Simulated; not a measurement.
# Na, r2SCAN: a self-consistent calculation at fixed positions

Program: an electronic-structure code (development build), plane waves with its own PAW datasets. The cell is a known structure type with other elements put in, at an estimated volume. It was generated, and needn't be a real material.

## Input

Lengths are in Å, energies in eV and positions fractional. Keys for the starting density, mixing and convergence are left out.

```yaml
crystal:
  lattice:
    - [0.0, 2.223976, 2.223976]
    - [2.223976, 0.0, 2.223976]
    - [2.223976, 2.223976, 0.0]
  atoms:
    - { symbol: Na, position: [0.0, 0.0, 0.0] }
kpoints:
  mp_grid: { grid: [7, 7, 7], shift: [0.0, 0.0, 0.0] }
magnetization:
  spin_polarized: false
scf:
  occupations: { method: fermi_dirac, width: 0.0382 }
  lower_state_search: "off"
hamiltonian:
  pseudopotentials: { kind: paw }
  xc: r2scan
basis:
  ecutwfc: 500
```

## Result

- Free energy: -1488.2819 eV per cell, -1488.2819 eV per atom (its zero depends on the PAW datasets)
- Energy extrapolated to zero smearing: -1488.2812 eV per cell
- Valence electrons: 9
- k-points at the start of the run: 20
- Spin: not polarised

Electrons near each atom are the smooth valence density's integral over a sphere (radii in Å: Na 1.40). The spheres may overlap, only waves up to 11 Å⁻¹ are summed, and the values aren't ionic charges.

| Atom | Electrons |
|---|---|
| Na 1 | 8.39 |

Long-wave Fourier components of the smooth valence density, as its integral over the cell times exp(-iG·r), in electrons:

| h k l | d, Å | Re | Im |
|---|---|---|---|
| 0 0 1 | 2.568 | 6.18 | 0.00 |
| 0 1 0 | 2.568 | 6.18 | 0.00 |
| 1 0 0 | 2.568 | 6.18 | 0.00 |
| 1 1 1 | 2.568 | 6.18 | 0.00 |
| 0 1 1 | 2.224 | 5.73 | 0.00 |
| 1 0 1 | 2.224 | 5.73 | 0.00 |
| 1 1 0 | 2.224 | 5.73 | 0.00 |
| 0 1 -1 | 1.573 | 4.25 | 0.00 |
| 1 0 -1 | 1.573 | 4.25 | 0.00 |
| 1 1 2 | 1.573 | 4.25 | 0.00 |
| 1 -1 0 | 1.573 | 4.25 | 0.00 |
| 1 2 1 | 1.573 | 4.25 | 0.00 |
| 2 1 1 | 1.573 | 4.25 | 0.00 |
| 0 1 2 | 1.341 | 3.40 | 0.00 |

This state isn't known to be the ground state.
